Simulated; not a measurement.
# Au8Sr8Sb8Sn, r2SCAN: a self-consistent calculation at fixed positions

Program: an electronic-structure code (development build), plane waves with its own PAW datasets. The cell is a crystal's, with a point defect. It was generated, and needn't be a real material.

## Input

Lengths are in Å, energies in eV and positions fractional. Keys for the starting density, mixing and convergence are left out.

```yaml
crystal:
  lattice:
    - [7.380648, 4.165302, 0.009001]
    - [-4.802393, 8.126154, 0.034285]
    - [-0.007576, 0.032469, 8.695622]
  atoms:
    - { symbol: Au, position: [0.996773, 0.005594, 0.00553] }
    - { symbol: Au, position: [0.004561, 0.495636, 0.992571] }
    - { symbol: Au, position: [0.4961, 0.740361, 0.001095] }
    - { symbol: Au, position: [0.497656, 0.25077, 0.008124] }
    - { symbol: Au, position: [0.004643, 0.003709, 0.501283] }
    - { symbol: Au, position: [0.003119, 0.498216, 0.494557] }
    - { symbol: Au, position: [0.49262, 0.750278, 0.499271] }
    - { symbol: Au, position: [0.498452, 0.247127, 0.503239] }
    - { symbol: Sr, position: [0.166771, 0.248959, 0.251003] }
    - { symbol: Sr, position: [0.156716, 0.751648, 0.244959] }
    - { symbol: Sr, position: [0.66537, 0.999796, 0.257808] }
    - { symbol: Sr, position: [0.664836, 0.501863, 0.245219] }
    - { symbol: Sr, position: [0.340034, 0.499865, 0.76092] }
    - { symbol: Sr, position: [0.334513, 0.997504, 0.755583] }
    - { symbol: Sr, position: [0.832449, 0.250623, 0.756381] }
    - { symbol: Sr, position: [0.83216, 0.744648, 0.760237] }
    - { symbol: Sb, position: [0.163687, 0.247211, 0.754122] }
    - { symbol: Sb, position: [0.163755, 0.755451, 0.742446] }
    - { symbol: Sb, position: [0.667644, 0.00525, 0.750303] }
    - { symbol: Sb, position: [0.659268, 0.500859, 0.75581] }
    - { symbol: Sb, position: [0.332831, 0.50226, 0.255497] }
    - { symbol: Sb, position: [0.330177, 0.003445, 0.243478] }
    - { symbol: Sb, position: [0.833182, 0.249604, 0.246864] }
    - { symbol: Sb, position: [0.832386, 0.749603, 0.248056] }
    - { symbol: Sn, position: [0.270148, 0.834506, 0.528686] }
kpoints:
  mp_grid: { grid: [2, 2, 2], shift: [0.0, 0.5, 0.0] }
magnetization:
  spin_polarized: false
scf:
  occupations: { method: fermi_dirac }
  lower_state_search: "off"
hamiltonian:
  pseudopotentials: { kind: paw }
  xc: r2scan
basis:
  ecutwfc: 500
```

## Result

- Free energy: -191768.4620 eV per cell, -7670.7385 eV per atom (its zero depends on the PAW datasets)
- Energy extrapolated to zero smearing: -191768.2675 eV per cell
- Valence electrons: 366
- k-points at the start of the run: 4
- Spin: not polarised

Electrons near each atom are the smooth valence density's integral over a sphere (radii in Å: Au 1.40, Sr 1.40, Sb 1.40, Sn 1.40). The spheres may overlap, only waves up to 11 Å⁻¹ are summed, and the values aren't ionic charges.

| Atom | Electrons |
|---|---|
| Au 1 | 17.69 |
| Au 2 | 17.70 |
| Au 3 | 17.70 |
| Au 4 | 17.69 |
| Au 5 | 17.73 |
| Au 6 | 17.67 |
| Au 7 | 18.24 |
| Au 8 | 17.67 |
| Sr 9 | 8.26 |
| Sr 10 | 8.36 |
| Sr 11 | 8.25 |
| Sr 12 | 8.25 |
| Sr 13 | 8.25 |
| Sr 14 | 8.43 |
| Sr 15 | 8.26 |
| Sr 16 | 8.24 |
| Sb 17 | 13.22 |
| Sb 18 | 13.74 |
| Sb 19 | 13.25 |
| Sb 20 | 13.29 |
| Sb 21 | 13.23 |
| Sb 22 | 13.29 |
| Sb 23 | 13.24 |
| Sb 24 | 13.28 |
| Sn 25 | 13.60 |

Long-wave Fourier components of the smooth valence density, as its integral over the cell times exp(-iG·r), in electrons:

| h k l | d, Å | Re | Im |
|---|---|---|---|
| 0 1 0 | 9.437 | 6.30 | 9.18 |
| 0 0 1 | 8.695 | -10.0 | 1.24 |
| 1 0 0 | 8.473 | -1.60 | -15.1 |
| 0 1 1 | 6.418 | -9.76 | -10.5 |
| 0 1 -1 | 6.372 | -6.01 | -12.0 |
| 1 -1 0 | 6.368 | -9.78 | -3.82 |
| 1 1 0 | 6.243 | 12.3 | -8.60 |
| 1 0 1 | 6.075 | 3.32 | 12.5 |
| 1 0 -1 | 6.062 | -0.60 | 14.1 |
| 1 -1 -1 | 5.146 | 12.2 | 7.29 |
| 1 -1 1 | 5.130 | 13.5 | 2.01 |
| 1 1 1 | 5.087 | -5.95 | 7.90 |
| 1 1 -1 | 5.056 | -10.5 | 3.07 |
| 0 2 0 | 4.718 | -5.24 | 4.92 |

This state isn't known to be the ground state.
